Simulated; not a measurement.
# Sc3Pt6Si4, PBE: a self-consistent calculation at fixed positions

Program: an electronic-structure code (development build), plane waves with its own PAW datasets. The cell is a crystal's, with a point defect. It was generated, and needn't be a real material.

## Input

Lengths are in Å, energies in eV and positions fractional. Keys for the starting density, mixing and convergence are left out.

```yaml
crystal:
  lattice:
    - [6.500344, 0.03412, 0.173254]
    - [0.046651, 8.305538, 0.067688]
    - [0.110041, 0.031444, 4.066377]
  atoms:
    - { symbol: Sc, position: [0.587395, 0.843188, 0.037766] }
    - { symbol: Sc, position: [0.904283, 0.331215, 0.047782] }
    - { symbol: Sc, position: [0.104291, 0.676971, 0.979558] }
    - { symbol: Pt, position: [0.182108, 0.415121, 0.482108] }
    - { symbol: Pt, position: [0.801457, 0.580964, 0.493152] }
    - { symbol: Pt, position: [0.68138, 0.101991, 0.45251] }
    - { symbol: Pt, position: [0.313576, 0.9295, 0.498397] }
    - { symbol: Pt, position: [0.027668, 0.009137, 0.013606] }
    - { symbol: Pt, position: [0.503372, 0.493401, 0.99911] }
    - { symbol: Si, position: [0.098264, 0.165883, 0.525523] }
    - { symbol: Si, position: [0.918955, 0.843459, 0.475519] }
    - { symbol: Si, position: [0.587003, 0.33594, 0.480122] }
    - { symbol: Si, position: [0.430363, 0.643778, 0.476723] }
kpoints:
  mp_grid: { grid: [3, 2, 5], shift: [0.5, 0.5, 0.0] }
magnetization:
  spin_polarized: false
scf:
  occupations: { method: fermi_dirac }
  lower_state_search: "off"
hamiltonian:
  pseudopotentials: { kind: paw }
  xc: pbe
basis:
  ecutwfc: 420
```

## Result

- Free energy: -84099.2519 eV per cell, -6469.1732 eV per atom (its zero depends on the PAW datasets)
- Energy extrapolated to zero smearing: -84099.1643 eV per cell
- Valence electrons: 157
- k-points at the start of the run: 15
- Spin: not polarised

Electrons near each atom are the smooth valence density's integral over a sphere (radii in Å: Sc 1.40, Pt 1.40, Si 1.40). The spheres may overlap, only waves up to 11 Å⁻¹ are summed, and the values aren't ionic charges.

| Atom | Electrons |
|---|---|
| Sc 1 | 9.62 |
| Sc 2 | 9.74 |
| Sc 3 | 9.62 |
| Pt 4 | 17.30 |
| Pt 5 | 17.26 |
| Pt 6 | 17.29 |
| Pt 7 | 17.16 |
| Pt 8 | 17.24 |
| Pt 9 | 17.26 |
| Si 10 | 4.16 |
| Si 11 | 3.84 |
| Si 12 | 4.42 |
| Si 13 | 3.99 |

Long-wave Fourier components of the smooth valence density, as its integral over the cell times exp(-iG·r), in electrons:

| h k l | d, Å | Re | Im |
|---|---|---|---|
| 0 1 0 | 8.304 | -4.52 | 3.33 |
| 1 0 0 | 6.493 | 5.57 | 2.50 |
| 1 1 0 | 5.141 | 8.98 | -8.73 |
| 1 -1 0 | 5.090 | -1.09 | 3.23 |
| 0 2 0 | 4.152 | 38.0 | 5.01 |
| 0 0 1 | 4.062 | -11.3 | -11.1 |
| 0 1 1 | 3.671 | -5.43 | 4.66 |
| 0 1 -1 | 3.627 | 1.67 | 9.78 |
| 1 0 1 | 3.529 | 11.1 | 1.86 |
| 1 2 0 | 3.514 | 21.5 | -10.8 |
| 1 -2 0 | 3.482 | -30.3 | -1.46 |
| 1 0 -1 | 3.363 | 0.69 | 0.79 |
| 1 1 1 | 3.271 | 32.2 | -2.22 |
| 2 0 0 | 3.247 | -0.21 | -13.1 |

This state isn't known to be the ground state.
